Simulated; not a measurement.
# AgNiSe2, a composed functional: a self-consistent calculation at fixed positions

Program: an electronic-structure code (development build), plane waves with its own PAW datasets. The cell is a known structure type with other elements put in, at an estimated volume. It was generated, and needn't be a real material.

## Input

Lengths are in Å, energies in eV and positions fractional. Keys for the starting density, mixing and convergence are left out.

```yaml
crystal:
  lattice:
    - [1.851478, 3.206854, 0.0]
    - [-1.851478, 3.206854, 0.0]
    - [-1.851478, 1.068948, 7.032989]
  atoms:
    - { symbol: Ag, position: [0.1518, 0.6964, 0.4554] }
    - { symbol: Ni, position: [0.0, 0.0, 0.0] }
    - { symbol: Se, position: [0.2694, 0.4612, 0.8082] }
    - { symbol: Se, position: [0.7335, 0.533, 0.2005] }
kpoints:
  mp_grid: { grid: [6, 6, 3], shift: [0.0, 0.5, 0.5] }
magnetization:
  spin_polarized: false
scf:
  occupations: { method: methfessel_paxton, width: 0.0107 }
  lower_state_search: "off"
hamiltonian:
  pseudopotentials: { kind: paw }
  xc: { exchange: r2scan, correlation: pbesol }
basis:
  ecutwfc: 500
```

## Result

- Free energy: -24430.8894 eV per cell, -6107.7224 eV per atom (its zero depends on the PAW datasets)
- Energy extrapolated to zero smearing: -24430.8894 eV per cell
- Valence electrons: 69
- k-points at the start of the run: 33
- Spin: not polarised

Electrons near each atom are the smooth valence density's integral over a sphere (radii in Å: Ag 1.40, Ni 1.38, Se 1.40). The spheres may overlap, only waves up to 11 Å⁻¹ are summed, and the values aren't ionic charges.

| Atom | Electrons |
|---|---|
| Ag 1 | 17.96 |
| Ni 2 | 17.46 |
| Se 3 | 15.04 |
| Se 4 | 15.06 |

Long-wave Fourier components of the smooth valence density, as its integral over the cell times exp(-iG·r), in electrons:

| h k l | d, Å | Re | Im |
|---|---|---|---|
| 0 0 1 | 7.033 | 9.96 | -5.07 |
| 0 0 2 | 3.517 | 7.77 | 8.44 |
| 1 0 0 | 3.170 | 19.0 | -10.7 |
| 0 1 1 | 3.170 | 19.0 | -10.7 |
| 1 1 0 | 3.170 | 19.0 | 10.7 |
| 1 0 -1 | 3.068 | -12.0 | 11.7 |
| 0 1 0 | 3.068 | -12.0 | 11.7 |
| 1 1 1 | 3.068 | -12.0 | -11.7 |
| 1 0 1 | 2.740 | 22.1 | 6.71 |
| 0 1 2 | 2.740 | 22.1 | 6.71 |
| 1 1 -1 | 2.740 | 22.1 | -6.71 |
| 1 0 -2 | 2.553 | 2.75 | -11.6 |
| 0 1 -1 | 2.553 | 2.75 | -11.6 |
| 1 1 2 | 2.553 | 2.75 | 11.6 |

This state isn't known to be the ground state.
